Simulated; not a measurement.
# AuF3, PBE: a self-consistent calculation at fixed positions

Program: an electronic-structure code (development build), plane waves with its own PAW datasets. The system is an isolated atom, molecule or cluster in a periodic box.

## Input

Lengths are in Å, energies in eV and positions fractional. Keys for the starting density, mixing and convergence are left out.

```yaml
crystal:
  lattice:
    - [13.622349, 0.0, 0.0]
    - [0.0, 13.781684, 0.0]
    - [0.0, 0.0, 11.404913]
  atoms:
    - { symbol: Au, position: [0.531602643, 0.505807977, 0.497138899] }
    - { symbol: F, position: [0.581244358, 0.39342258, 0.491505724] }
    - { symbol: F, position: [0.601975721, 0.60657742, 0.524588594] }
    - { symbol: F, position: [0.398024279, 0.515241501, 0.475411406] }
kpoints:
  mp_grid: { grid: [1, 1, 1], shift: [0.0, 0.0, 0.0] }
magnetization:
  spin_polarized: false
scf:
  occupations: { method: fermi_dirac, width: 0.021 }
  lower_state_search: "off"
hamiltonian:
  pseudopotentials: { kind: paw }
  xc: pbe
basis:
  ecutwfc: 420
```

## Result

- Free energy: -15565.3924 eV per cell, -3891.3481 eV per atom (its zero depends on the PAW datasets)
- Energy extrapolated to zero smearing: -15565.3681 eV per cell
- Valence electrons: 40
- k-points at the start of the run: 1
- Spin: not polarised

Electrons near each atom are the smooth valence density's integral over a sphere (radii in Å: Au 1.40, F 0.96). The spheres may overlap, only waves up to 11 Å⁻¹ are summed, and the values aren't ionic charges.

| Atom | Electrons |
|---|---|
| Au 1 | 19.27 |
| F 2 | 6.86 |
| F 3 | 6.82 |
| F 4 | 6.69 |

Long-wave Fourier components of the smooth valence density, as its integral over the cell times exp(-iG·r), in electrons:

| h k l | d, Å | Re | Im |
|---|---|---|---|
| 0 1 0 | 13.782 | -36.1 | 1.33 |
| 1 0 0 | 13.622 | -35.1 | 6.97 |
| 0 0 1 | 11.405 | -38.7 | -0.70 |
| 1 1 0 | 9.688 | 31.7 | -6.05 |
| 1 -1 0 | 9.688 | 32.1 | -4.35 |
| 0 1 1 | 8.787 | 34.2 | -0.41 |
| 0 1 -1 | 8.787 | 35.7 | -2.08 |
| 1 0 1 | 8.745 | 33.0 | -6.14 |
| 1 0 -1 | 8.745 | 35.0 | -7.40 |
| 1 1 1 | 7.384 | -29.1 | 4.55 |
| 1 1 -1 | 7.384 | -32.2 | 7.14 |
| 1 -1 1 | 7.384 | -30.8 | 4.11 |
| 1 -1 -1 | 7.384 | -31.3 | 4.45 |
| 0 2 0 | 6.891 | 26.5 | -2.52 |

This state isn't known to be the ground state.
